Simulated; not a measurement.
# AgCu2Ti, r2SCAN with spin-orbit coupling: a self-consistent calculation at fixed positions

Program: an electronic-structure code (development build), plane waves with its own PAW datasets. The cell is a known structure type with other elements put in, then strained and with its atoms displaced. It was generated, and needn't be a real material.

## Input

Lengths are in Å, energies in eV and positions fractional. Keys for the starting density, mixing and convergence are left out.

```yaml
crystal:
  lattice:
    - [3.693122, -0.019296, 0.001952]
    - [-0.019296, 3.724696, -0.011507]
    - [0.001909, -0.011257, 3.620287]
  atoms:
    - { symbol: Ag, position: [0.015497, 0.082848, 0.045426] }
    - { symbol: Cu, position: [0.972901, 0.458694, 0.531989] }
    - { symbol: Cu, position: [0.497629, 0.035392, 0.490298] }
    - { symbol: Ti, position: [0.457489, 0.536762, 0.923575] }
kpoints:
  mp_grid: { grid: [5, 5, 5], shift: [0.5, 0.5, 0.5] }
magnetization:
  noncollinear: true
  spin_orbit: true
scf:
  occupations: { method: fermi_dirac }
hamiltonian:
  pseudopotentials: { kind: paw_fr }
  xc: r2scan
basis:
  ecutwfc: 500
```

## Result

- Free energy: -23356.0593 eV per cell, -5839.0148 eV per atom (its zero depends on the PAW datasets)
- Energy extrapolated to zero smearing: -23355.9936 eV per cell
- Valence electrons: 69
- k-points at the start of the run: 63
- Spin: spinor wavefunctions, with every site's spin moment under 0.01 μB

Electrons near each atom are the smooth valence density's integral over a sphere (radii in Å: Ag 1.40, Cu 1.40, Ti 1.40). The spheres may overlap, only waves up to 11 Å⁻¹ are summed, and the values aren't ionic charges.

| Atom | Electrons |
|---|---|
| Ag 1 | 18.73 |
| Cu 2 | 19.33 |
| Cu 3 | 19.10 |
| Ti 4 | 11.26 |

Long-wave Fourier components of the smooth valence density, as its integral over the cell times exp(-iG·r), in electrons:

| h k l | d, Å | Re | Im |
|---|---|---|---|
| 0 1 0 | 3.724 | 4.35 | -12.8 |
| 1 0 0 | 3.693 | 5.89 | -1.19 |
| 0 0 1 | 3.620 | -10.1 | 2.06 |
| 1 -1 0 | 2.636 | -10.8 | 5.74 |
| 1 1 0 | 2.609 | -10.1 | -9.16 |
| 0 1 -1 | 2.604 | 5.17 | 11.4 |
| 0 1 1 | 2.588 | 1.72 | -6.71 |
| 1 0 1 | 2.587 | 5.65 | -7.05 |
| 1 0 -1 | 2.584 | 5.68 | -2.13 |
| 1 -1 1 | 2.136 | 34.6 | 5.64 |
| 1 -1 -1 | 2.126 | 35.4 | 9.38 |
| 1 1 -1 | 2.120 | 34.1 | -1.30 |
| 1 1 1 | 2.113 | 33.1 | -3.55 |
| 0 2 0 | 1.862 | 26.7 | -7.71 |

This state isn't known to be the ground state.
